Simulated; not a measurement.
# SeNd, PBE: a self-consistent calculation at fixed positions

Program: an electronic-structure code (development build), plane waves with its own PAW datasets. The cell matches entry 1537356 of the Crystallography Open Database, at 0.976 times its volume per atom.

## Input

Lengths are in Å, energies in eV and positions fractional. Keys for the starting density, mixing and convergence are left out.

```yaml
crystal:
  lattice:
    - [0.0, 2.916146, 2.916146]
    - [2.916146, 0.0, 2.916146]
    - [2.916146, 2.916146, 0.0]
  atoms:
    - { symbol: Se, position: [0.5, 0.5, 0.5] }
    - { symbol: Nd, position: [0.0, 0.0, 0.0] }
kpoints:
  mp_grid: { grid: [5, 5, 5], shift: [0.0, 0.0, 0.0] }
magnetization:
  spin_polarized: false
scf:
  occupations: { method: fermi_dirac }
  lower_state_search: "off"
hamiltonian:
  pseudopotentials: { kind: paw }
  xc: pbe
basis:
  ecutwfc: 420
```

## Result

- Free energy: -12802.4002 eV per cell, -6401.2001 eV per atom (its zero depends on the PAW datasets)
- Energy extrapolated to zero smearing: -12802.1122 eV per cell
- Valence electrons: 30
- k-points at the start of the run: 10
- Spin: not polarised

Electrons near each atom are the smooth valence density's integral over a sphere (radii in Å: Se 1.40, Nd 1.40). The spheres may overlap, only waves up to 11 Å⁻¹ are summed, and the values aren't ionic charges.

| Atom | Electrons |
|---|---|
| Se 1 | 15.25 |
| Nd 2 | 11.63 |

Long-wave Fourier components of the smooth valence density, as its integral over the cell times exp(-iG·r), in electrons:

| h k l | d, Å | Re | Im |
|---|---|---|---|
| 0 0 1 | 3.367 | -4.21 | 0.00 |
| 0 1 0 | 3.367 | -4.21 | 0.00 |
| 1 0 0 | 3.367 | -4.21 | 0.00 |
| 1 1 1 | 3.367 | -4.21 | 0.00 |
| 0 1 1 | 2.916 | 17.0 | 0.00 |
| 1 0 1 | 2.916 | 17.0 | 0.00 |
| 1 1 0 | 2.916 | 17.0 | 0.00 |
| 0 1 -1 | 2.062 | 11.4 | 0.00 |
| 1 0 -1 | 2.062 | 11.4 | 0.00 |
| 1 1 2 | 2.062 | 11.4 | 0.00 |
| 1 -1 0 | 2.062 | 11.4 | 0.00 |
| 1 2 1 | 2.062 | 11.4 | 0.00 |
| 2 1 1 | 2.062 | 11.4 | 0.00 |
| 0 1 2 | 1.758 | -4.56 | 0.00 |

This state isn't known to be the ground state.
